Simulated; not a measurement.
# GdP, PBE +U with spin-orbit coupling: a self-consistent calculation at fixed positions

Program: an electronic-structure code (development build), plane waves with its own PAW datasets. The cell is a known structure type with other elements put in, at an estimated volume, with no exact symmetry. It was generated, and needn't be a real material.

## Input

Lengths are in Å, energies in eV and positions fractional. Keys for the starting density, mixing and convergence are left out.

```yaml
crystal:
  lattice:
    - [0.0, 2.88662444, 2.88662444]
    - [2.88662444, 0.0, 2.88662444]
    - [2.88662444, 2.88662444, 0.0]
  atoms:
    - { symbol: Gd, position: [0.998779044, 0.014124933, 0.988559673] }
    - { symbol: P, position: [0.499805044, 0.495898714, 0.504081795] }
kpoints:
  mp_grid: { grid: [5, 5, 5], shift: [0.0, 0.0, 0.0] }
magnetization:
  noncollinear: true
  spin_orbit: true
scf:
  occupations: { method: fermi_dirac, width: 0.0444 }
hamiltonian:
  pseudopotentials: { kind: paw_fr }
  xc: pbe
  hubbard:
    projectors: all-electron-ortho-atomic
    sites: [{ species: Gd, l: f, u: 8.04, j: 0.89 }]
basis:
  ecutwfc: 420
```

## Result

- Free energy: -10095.8895 eV per cell, -5047.9448 eV per atom (its zero depends on the PAW datasets)
- Energy extrapolated to zero smearing: -10095.8765 eV per cell
- Valence electrons: 23
- k-points at the start of the run: 63
- Spin: spinor wavefunctions, with every site's spin moment under 0.01 μB

Electrons near each atom are the smooth valence density's integral over a sphere (radii in Å: Gd 1.40, P 1.39). The spheres may overlap, only waves up to 11 Å⁻¹ are summed, and the values aren't ionic charges.

| Atom | Electrons |
|---|---|
| Gd 1 | 15.86 |
| P 2 | 4.53 |

Eigenvalues of the Hubbard occupation matrices (spin and orbital together):

- Gd 1 4f: 0.00 0.00 0.00 0.00 0.00 0.00 0.76 0.76 1.00 1.00 1.00 1.00 1.00 1.00

Long-wave Fourier components of the smooth valence density, as its integral over the cell times exp(-iG·r), in electrons:

| h k l | d, Å | Re | Im |
|---|---|---|---|
| 0 1 0 | 3.333 | 9.15 | -1.08 |
| 1 0 0 | 3.333 | 9.19 | 0.09 |
| 0 0 1 | 3.333 | 9.16 | 0.89 |
| 1 1 1 | 3.333 | 9.19 | -0.11 |
| 0 1 1 | 2.887 | 11.9 | -0.17 |
| 1 0 1 | 2.887 | 11.8 | 0.76 |
| 1 1 0 | 2.887 | 11.8 | -0.77 |
| 1 -1 0 | 2.041 | 7.16 | 0.65 |
| 0 1 -1 | 2.041 | 7.08 | -1.07 |
| 1 0 -1 | 2.041 | 7.17 | -0.43 |
| 1 1 2 | 2.041 | 7.17 | 0.42 |
| 1 2 1 | 2.041 | 7.15 | -0.66 |
| 2 1 1 | 2.041 | 7.17 | -0.01 |
| 1 -1 1 | 1.741 | 5.17 | 0.88 |

A later search on this cell and these settings reached a lower state, so the state above isn't the ground state.
